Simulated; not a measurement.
# SnZn, PBEsol: a self-consistent calculation at fixed positions

Program: an electronic-structure code (development build), plane waves with its own PAW datasets. The cell is a known structure type with other elements put in, at an estimated volume. It was generated, and needn't be a real material.

## Input

Lengths are in Å, energies in eV and positions fractional. Keys for the starting density, mixing and convergence are left out.

```yaml
crystal:
  lattice:
    - [3.319615, 0.0, 0.0]
    - [-1.659808, 2.874878, 0.0]
    - [-1.659808, 0.958293, 4.079195]
  atoms:
    - { symbol: Sn, position: [0.5, 0.5, 0.5] }
    - { symbol: Zn, position: [0.0, 0.0, 0.0] }
kpoints:
  mp_grid: { grid: [6, 6, 5], shift: [0.0, 0.0, 0.5] }
magnetization:
  spin_polarized: false
scf:
  occupations: { method: fermi_dirac }
  lower_state_search: "off"
hamiltonian:
  pseudopotentials: { kind: paw }
  xc: pbesol
basis:
  ecutwfc: 420
```

## Result

- Free energy: -9230.3258 eV per cell, -4615.1629 eV per atom (its zero depends on the PAW datasets)
- Energy extrapolated to zero smearing: -9230.3067 eV per cell
- Valence electrons: 26
- k-points at the start of the run: 55
- Spin: not polarised

Electrons near each atom are the smooth valence density's integral over a sphere (radii in Å: Sn 1.40, Zn 1.40). The spheres may overlap, only waves up to 11 Å⁻¹ are summed, and the values aren't ionic charges.

| Atom | Electrons |
|---|---|
| Sn 1 | 12.34 |
| Zn 2 | 11.26 |

Long-wave Fourier components of the smooth valence density, as its integral over the cell times exp(-iG·r), in electrons:

| h k l | d, Å | Re | Im |
|---|---|---|---|
| 0 0 1 | 4.079 | -0.42 | 0.00 |
| 0 1 0 | 2.799 | 0.44 | 0.00 |
| 1 0 0 | 2.799 | 0.44 | 0.00 |
| 1 -1 -1 | 2.799 | 0.43 | 0.00 |
| 1 0 -1 | 2.602 | 14.8 | 0.00 |
| 1 -1 0 | 2.602 | 14.8 | 0.00 |
| 0 1 1 | 2.602 | 14.8 | 0.00 |
| 0 1 -1 | 2.095 | 12.1 | 0.00 |
| 1 0 1 | 2.095 | 12.1 | 0.00 |
| 1 -1 -2 | 2.095 | 12.1 | 0.00 |
| 0 0 2 | 2.040 | 11.7 | 0.00 |
| 0 1 2 | 1.864 | 1.26 | 0.00 |
| 1 0 -2 | 1.864 | 1.26 | 0.00 |
| 1 -1 1 | 1.864 | 1.26 | 0.00 |

This state isn't known to be the ground state.
